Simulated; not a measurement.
# Sb2P10Ca2, a composed functional: a self-consistent calculation at fixed positions

Program: an electronic-structure code (development build), plane waves with its own PAW datasets. The cell is a known structure type with other elements put in, then strained and with its atoms displaced. It was generated, and needn't be a real material.

## Input

Lengths are in Å, energies in eV and positions fractional. Keys for the starting density, mixing and convergence are left out.

```yaml
crystal:
  lattice:
    - [5.060737, 3.556984, 0.065243]
    - [5.171415, -3.710979, 0.037164]
    - [3.65501, -0.08558, -7.471317]
  atoms:
    - { symbol: Sb, position: [0.973014, 0.001166, 0.014898] }
    - { symbol: Sb, position: [0.954389, 0.00878, 0.51298] }
    - { symbol: P, position: [0.76199, 0.797679, 0.128133] }
    - { symbol: P, position: [0.189504, 0.228996, 0.407932] }
    - { symbol: P, position: [0.22515, 0.212957, 0.857483] }
    - { symbol: P, position: [0.810773, 0.739917, 0.614918] }
    - { symbol: Ca, position: [0.534576, 0.445265, 0.764916] }
    - { symbol: Ca, position: [0.443259, 0.536928, 0.262657] }
    - { symbol: P, position: [0.72849, 0.294053, 0.029452] }
    - { symbol: P, position: [0.695224, 0.292414, 0.461978] }
    - { symbol: P, position: [0.27675, 0.727319, 0.951394] }
    - { symbol: P, position: [0.339062, 0.723316, 0.508506] }
    - { symbol: P, position: [0.920758, 0.086972, 0.756977] }
    - { symbol: P, position: [0.048524, 0.928978, 0.248662] }
kpoints:
  mp_grid: { grid: [3, 3, 3], shift: [0.0, 0.0, 0.0] }
magnetization:
  spin_polarized: false
scf:
  occupations: { method: gaussian, width: 0.1094 }
  lower_state_search: "off"
hamiltonian:
  pseudopotentials: { kind: paw }
  xc: { exchange: b88, correlation: lyp }
basis:
  ecutwfc: 420
```

## Result

- Free energy: -24207.6472 eV per cell, -1729.1177 eV per atom (its zero depends on the PAW datasets)
- Energy extrapolated to zero smearing: -24207.6167 eV per cell
- Valence electrons: 100
- k-points at the start of the run: 14
- Spin: not polarised

Electrons near each atom are the smooth valence density's integral over a sphere (radii in Å: Sb 1.40, P 1.39, Ca 1.40). The spheres may overlap, only waves up to 11 Å⁻¹ are summed, and the values aren't ionic charges.

| Atom | Electrons |
|---|---|
| Sb 1 | 15.54 |
| Sb 2 | 14.95 |
| P 3 | 5.13 |
| P 4 | 4.67 |
| P 5 | 4.61 |
| P 6 | 4.95 |
| Ca 7 | 8.95 |
| Ca 8 | 8.93 |
| P 9 | 5.08 |
| P 10 | 5.07 |
| P 11 | 4.70 |
| P 12 | 4.43 |
| P 13 | 5.20 |
| P 14 | 5.25 |

Long-wave Fourier components of the smooth valence density, as its integral over the cell times exp(-iG·r), in electrons:

| h k l | d, Å | Re | Im |
|---|---|---|---|
| 0 0 1 | 7.507 | -0.92 | 0.27 |
| 0 1 0 | 5.777 | 15.0 | -1.86 |
| 1 0 0 | 5.645 | 14.8 | 5.73 |
| 0 1 1 | 5.346 | 7.38 | 0.04 |
| 1 0 1 | 5.198 | -2.49 | -0.79 |
| 1 1 1 | 5.011 | 2.30 | -0.74 |
| 1 1 0 | 4.617 | 44.8 | 4.53 |
| 0 1 -1 | 4.068 | -4.31 | 0.69 |
| 1 0 -1 | 4.041 | 3.73 | -0.28 |
| 1 1 2 | 3.828 | 14.7 | 1.72 |
| 0 0 2 | 3.754 | 12.2 | 0.00 |
| 0 1 2 | 3.639 | 34.8 | -5.49 |
| 1 -1 0 | 3.633 | 34.3 | 5.65 |
| 1 0 2 | 3.578 | 35.5 | -0.63 |

This state isn't known to be the ground state.
